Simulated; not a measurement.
# SnRh2Mn, PBE: a self-consistent calculation at fixed positions

Program: an electronic-structure code (development build), plane waves with its own PAW datasets. The cell is a crystal's, with a point defect. It was generated, and needn't be a real material.

## Input

Lengths are in Å, energies in eV and positions fractional. Keys for the starting density, mixing and convergence are left out.

```yaml
crystal:
  lattice:
    - [0.026368, 3.077402, 3.054501]
    - [3.127835, 0.006437, 3.074431]
    - [3.02555, 2.995048, 0.108722]
  atoms:
    - { symbol: Sn, position: [0.985096, 0.991137, 0.004625] }
    - { symbol: Rh, position: [0.240528, 0.268327, 0.234979] }
    - { symbol: Rh, position: [0.722968, 0.764317, 0.772062] }
    - { symbol: Mn, position: [0.507333, 0.508404, 0.466806] }
kpoints:
  mp_grid: { grid: [5, 5, 5], shift: [0.0, 0.5, 0.5] }
magnetization:
  spin_polarized: false
scf:
  occupations: { method: fermi_dirac }
  lower_state_search: "off"
hamiltonian:
  pseudopotentials: { kind: paw }
  xc: pbe
basis:
  ecutwfc: 420
```

## Result

- Free energy: -22728.2161 eV per cell, -5682.0540 eV per atom (its zero depends on the PAW datasets)
- Energy extrapolated to zero smearing: -22728.0494 eV per cell
- Valence electrons: 63
- k-points at the start of the run: 63
- Spin: not polarised

Electrons near each atom are the smooth valence density's integral over a sphere (radii in Å: Sn 1.40, Rh 1.40, Mn 1.40). The spheres may overlap, only waves up to 11 Å⁻¹ are summed, and the values aren't ionic charges.

| Atom | Electrons |
|---|---|
| Sn 1 | 12.74 |
| Rh 2 | 16.57 |
| Rh 3 | 16.60 |
| Mn 4 | 14.78 |

Long-wave Fourier components of the smooth valence density, as its integral over the cell times exp(-iG·r), in electrons:

| h k l | d, Å | Re | Im |
|---|---|---|---|
| 1 1 1 | 3.559 | -3.33 | -0.12 |
| 0 1 0 | 3.547 | -2.45 | 1.15 |
| 1 0 0 | 3.517 | -3.51 | 1.23 |
| 0 0 1 | 3.392 | 0.79 | -2.64 |
| 0 1 1 | 3.061 | -2.83 | 4.60 |
| 1 0 1 | 3.031 | -2.97 | 0.23 |
| 1 1 0 | 3.007 | -3.01 | -0.07 |
| 1 2 1 | 2.193 | 29.1 | -0.23 |
| 1 -1 0 | 2.182 | 28.7 | 3.54 |
| 2 1 1 | 2.168 | 28.6 | 3.30 |
| 1 1 2 | 2.126 | 27.5 | 2.53 |
| 0 1 -1 | 2.103 | 27.3 | -2.71 |
| 1 0 -1 | 2.100 | 27.1 | 0.63 |
| 0 2 1 | 1.871 | -3.27 | -0.09 |

This state isn't known to be the ground state.
